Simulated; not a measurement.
# Cu4Sb2, PBE with spin-orbit coupling: a self-consistent calculation at fixed positions

Program: an electronic-structure code (development build), plane waves with its own PAW datasets. The cell matches entry 1010038 of the Crystallography Open Database, at 1.017 times its volume per atom.

## Input

Lengths are in Å, energies in eV and positions fractional. Keys for the starting density, mixing and convergence are left out.

```yaml
crystal:
  lattice:
    - [4.014834, 0.0, 0.0]
    - [0.0, 4.014834, 0.0]
    - [0.0, 0.0, 6.12584]
  atoms:
    - { symbol: Cu, position: [0.0, 0.0, 0.0], spin: 1, spin_axis: [0.0, 0.0, 1.0] }
    - { symbol: Cu, position: [0.5, 0.5, 0.0], spin: 1, spin_axis: [0.0, 0.0, 1.0] }
    - { symbol: Cu, position: [0.0, 0.5, 0.27], spin: 1, spin_axis: [0.0, 0.0, 1.0] }
    - { symbol: Cu, position: [0.5, 0.0, 0.73], spin: 1, spin_axis: [0.0, 0.0, 1.0] }
    - { symbol: Sb, position: [0.0, 0.5, 0.7] }
    - { symbol: Sb, position: [0.5, 0.0, 0.3] }
kpoints:
  mp_grid: { grid: [5, 5, 3], shift: [0.0, 0.0, 0.0] }
magnetization:
  noncollinear: true
  spin_orbit: true
scf:
  occupations: { method: cold, width: 0.0178 }
hamiltonian:
  pseudopotentials: { kind: paw_fr }
  xc: pbe
basis:
  ecutwfc: 420
```

## Result

- Free energy: -39475.8398 eV per cell, -6579.3066 eV per atom (its zero depends on the PAW datasets)
- Energy extrapolated to zero smearing: -39475.8395 eV per cell
- Valence electrons: 106
- k-points at the start of the run: 12
- Spin: spinor wavefunctions, with every site's spin moment under 0.01 μB

Electrons near each atom are the smooth valence density's integral over a sphere (radii in Å: Cu 1.40, Sb 1.40). The spheres may overlap, only waves up to 11 Å⁻¹ are summed, and the values aren't ionic charges.

| Atom | Electrons |
|---|---|
| Cu 1 | 18.63 |
| Cu 2 | 18.63 |
| Cu 3 | 18.59 |
| Cu 4 | 18.59 |
| Sb 5 | 13.13 |
| Sb 6 | 13.13 |

Long-wave Fourier components of the smooth valence density, as its integral over the cell times exp(-iG·r), in electrons:

| h k l | d, Å | Re | Im |
|---|---|---|---|
| 0 0 1 | 6.126 | 22.9 | 0.00 |
| 0 1 1 | 3.358 | 0.00 | 11.9 |
| 0 1 -1 | 3.358 | 0.00 | -11.9 |
| 1 0 1 | 3.358 | 0.00 | -11.9 |
| 1 0 -1 | 3.358 | 0.00 | 11.9 |
| 0 0 2 | 3.063 | -13.6 | 0.00 |
| 1 1 0 | 2.839 | -16.9 | 0.00 |
| 1 -1 0 | 2.839 | -16.9 | 0.00 |
| 1 1 1 | 2.576 | 35.1 | 0.00 |
| 1 1 -1 | 2.576 | 35.1 | 0.00 |
| 1 -1 1 | 2.576 | 35.1 | 0.00 |
| 1 -1 -1 | 2.576 | 35.1 | 0.00 |
| 0 1 2 | 2.435 | 0.00 | 2.09 |
| 0 1 -2 | 2.435 | 0.00 | -2.09 |

This state isn't known to be the ground state.
